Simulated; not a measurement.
# GeAs, r2SCAN: a self-consistent calculation at fixed positions

Program: an electronic-structure code (development build), plane waves with its own PAW datasets. The cell is a known structure type with other elements put in, then strained and with its atoms displaced. It was generated, and needn't be a real material.

## Input

Lengths are in Å, energies in eV and positions fractional. Keys for the starting density, mixing and convergence are left out.

```yaml
crystal:
  lattice:
    - [0.047374, 2.654638, 2.760147]
    - [2.801575, 0.017838, 2.789684]
    - [2.977379, 2.859979, -0.157966]
  atoms:
    - { symbol: Ge, position: [0.016811, 0.002761, 0.983975] }
    - { symbol: As, position: [0.260007, 0.24479, 0.249226] }
kpoints:
  mp_grid: { grid: [6, 6, 5], shift: [0.5, 0.5, 0.5] }
magnetization:
  spin_polarized: false
scf:
  occupations: { method: fermi_dirac, width: 0.0516 }
  lower_state_search: "off"
hamiltonian:
  pseudopotentials: { kind: paw }
  xc: r2scan
basis:
  ecutwfc: 500
```

## Result

- Free energy: -9166.7725 eV per cell, -4583.3862 eV per atom (its zero depends on the PAW datasets)
- Energy extrapolated to zero smearing: -9166.7658 eV per cell
- Valence electrons: 29
- k-points at the start of the run: 90
- Spin: not polarised

Electrons near each atom are the smooth valence density's integral over a sphere (radii in Å: Ge 1.40, As 1.40). The spheres may overlap, only waves up to 11 Å⁻¹ are summed, and the values aren't ionic charges.

| Atom | Electrons |
|---|---|
| Ge 1 | 13.08 |
| As 2 | 14.25 |

Long-wave Fourier components of the smooth valence density, as the integral over the cell of the density times exp(-iG·r), in electrons:

| h k l | d, Å | Re | Im |
|---|---|---|---|
| 0 0 1 | 3.466 | 10.4 | -9.87 |
| 1 1 1 | 3.219 | 10.3 | 10.3 |
| 0 1 0 | 3.192 | 10.3 | -10.7 |
| 1 0 0 | 3.141 | 9.19 | -11.4 |
| 0 1 1 | 2.857 | -0.37 | 0.42 |
| 1 1 0 | 2.847 | -0.41 | -0.88 |
| 1 0 1 | 2.738 | -0.27 | 0.52 |
| 1 0 -1 | 2.059 | 14.7 | -2.04 |
| 1 1 2 | 2.058 | 14.8 | 0.45 |
| 0 1 -1 | 2.040 | 14.7 | -0.68 |
| 1 2 1 | 1.977 | 14.3 | -0.23 |
| 2 1 1 | 1.913 | 13.7 | -1.49 |
| 1 -1 0 | 1.905 | 13.7 | -1.26 |
| 0 1 2 | 1.786 | 6.25 | 7.53 |

This state isn't known to be the ground state.
